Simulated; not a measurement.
# La4Pt4, PBE: a self-consistent calculation at fixed positions

Program: an electronic-structure code (development build), plane waves with its own PAW datasets. The cell is a known structure type with other elements put in, then strained and with its atoms displaced. It was generated, and needn't be a real material.

## Input

Lengths are in Å, energies in eV and positions fractional. Keys for the starting density, mixing and convergence are left out.

```yaml
crystal:
  lattice:
    - [7.280392, 0.050331, 0.058114]
    - [0.032661, 4.701624, 0.00479]
    - [0.046901, 0.005957, 5.72482]
  atoms:
    - { symbol: La, position: [0.187169, 0.260165, 0.150888] }
    - { symbol: La, position: [0.333147, 0.750531, 0.650537] }
    - { symbol: La, position: [0.706707, 0.242488, 0.379514] }
    - { symbol: La, position: [0.808565, 0.757292, 0.855377] }
    - { symbol: Pt, position: [0.051469, 0.255688, 0.664621] }
    - { symbol: Pt, position: [0.457506, 0.753069, 0.117125] }
    - { symbol: Pt, position: [0.525714, 0.285266, 0.824181] }
    - { symbol: Pt, position: [0.96213, 0.781784, 0.359022] }
kpoints:
  mp_grid: { grid: [3, 4, 3], shift: [0.0, 0.5, 0.0] }
magnetization:
  spin_polarized: false
scf:
  occupations: { method: fermi_dirac }
  lower_state_search: "off"
hamiltonian:
  pseudopotentials: { kind: paw }
  xc: pbe
basis:
  ecutwfc: 420
```

## Result

- Free energy: -75101.1378 eV per cell, -9387.6422 eV per atom (its zero depends on the PAW datasets)
- Energy extrapolated to zero smearing: -75101.0570 eV per cell
- Valence electrons: 116
- k-points at the start of the run: 18
- Spin: not polarised

Electrons near each atom are the smooth valence density's integral over a sphere (radii in Å: La 1.40, Pt 1.40). The spheres may overlap, only waves up to 11 Å⁻¹ are summed, and the values aren't ionic charges.

| Atom | Electrons |
|---|---|
| La 1 | 8.29 |
| La 2 | 8.36 |
| La 3 | 8.31 |
| La 4 | 8.29 |
| Pt 5 | 17.02 |
| Pt 6 | 17.05 |
| Pt 7 | 17.10 |
| Pt 8 | 17.04 |

Long-wave Fourier components of the smooth valence density, as its integral over the cell times exp(-iG·r), in electrons:

| h k l | d, Å | Re | Im |
|---|---|---|---|
| 1 0 0 | 7.279 | -0.73 | -2.09 |
| 0 0 1 | 5.724 | -0.19 | 5.63 |
| 0 1 0 | 4.701 | -0.32 | 0.11 |
| 1 0 1 | 4.535 | -24.9 | -6.84 |
| 1 0 -1 | 4.465 | -27.1 | 1.48 |
| 1 1 0 | 3.974 | 2.82 | -0.39 |
| 1 -1 0 | 3.925 | 6.48 | 2.52 |
| 2 0 0 | 3.640 | 29.5 | 2.30 |
| 0 1 1 | 3.636 | 21.1 | -1.31 |
| 0 1 -1 | 3.630 | -26.4 | 8.15 |
| 1 1 1 | 3.281 | -2.85 | -5.57 |
| 1 1 -1 | 3.249 | -5.47 | -4.08 |
| 1 -1 1 | 3.248 | 4.00 | 5.52 |
| 1 -1 -1 | 3.226 | 3.23 | 2.04 |

This state isn't known to be the ground state.
